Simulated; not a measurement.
# Sr2H2I2, r2SCAN: a self-consistent calculation at fixed positions

Program: an electronic-structure code (development build), plane waves with its own PAW datasets. The cell is strained, with displaced atoms. It was generated, and needn't be a real material.

## Input

Lengths are in Å, energies in eV and positions fractional. Keys for the starting density, mixing and convergence are left out.

```yaml
crystal:
  lattice:
    - [4.545503, 0.095677, -0.164838]
    - [0.095677, 4.245517, 0.061928]
    - [-0.318664, 0.119718, 8.55296]
  atoms:
    - { symbol: Sr, position: [0.038161, 0.464014, 0.19513] }
    - { symbol: Sr, position: [0.491497, 0.029419, 0.804969] }
    - { symbol: H, position: [0.036614, 0.04254, 0.992477] }
    - { symbol: H, position: [0.508529, 0.468244, 0.000336] }
    - { symbol: I, position: [0.03713, 0.540352, 0.70273] }
    - { symbol: I, position: [0.49189, 0.001603, 0.297233] }
kpoints:
  mp_grid: { grid: [4, 4, 2], shift: [0.0, 0.5, 0.0] }
magnetization:
  spin_polarized: false
scf:
  occupations: { method: fermi_dirac }
  lower_state_search: "off"
hamiltonian:
  pseudopotentials: { kind: paw }
  xc: r2scan
basis:
  ecutwfc: 500
```

## Result

- Free energy: -22204.7566 eV per cell, -3700.7928 eV per atom (its zero depends on the PAW datasets)
- Energy extrapolated to zero smearing: -22204.7566 eV per cell
- Valence electrons: 56
- k-points at the start of the run: 16
- Spin: not polarised

Electrons near each atom are the smooth valence density's integral over a sphere (radii in Å: Sr 1.40, H 0.66, I 1.40). The spheres may overlap, only waves up to 11 Å⁻¹ are summed, and the values aren't ionic charges.

| Atom | Electrons |
|---|---|
| Sr 1 | 8.02 |
| Sr 2 | 8.00 |
| H 3 | 0.62 |
| H 4 | 0.62 |
| I 5 | 15.22 |
| I 6 | 15.23 |

Long-wave Fourier components of the smooth valence density, as its integral over the cell times exp(-iG·r), in electrons:

| h k l | d, Å | Re | Im |
|---|---|---|---|
| 0 0 1 | 8.533 | -1.19 | 0.06 |
| 1 0 0 | 4.533 | -0.55 | -5.91 |
| 0 0 2 | 4.266 | -29.2 | 0.09 |
| 0 1 0 | 4.241 | 0.45 | 0.05 |
| 1 0 -1 | 4.132 | -1.12 | -12.2 |
| 1 0 1 | 3.885 | 1.10 | 12.5 |
| 0 1 1 | 3.846 | -3.38 | -14.2 |
| 0 1 -1 | 3.752 | 3.12 | 9.84 |
| 1 0 -2 | 3.229 | 1.99 | 21.8 |
| 1 1 0 | 3.169 | -28.1 | 4.95 |
| 0 1 2 | 3.055 | 1.09 | 16.4 |
| 1 -1 0 | 3.029 | -27.4 | -0.03 |
| 1 1 -1 | 2.999 | 9.45 | -2.52 |
| 1 0 2 | 2.997 | -1.25 | -13.6 |

This state isn't known to be the ground state.
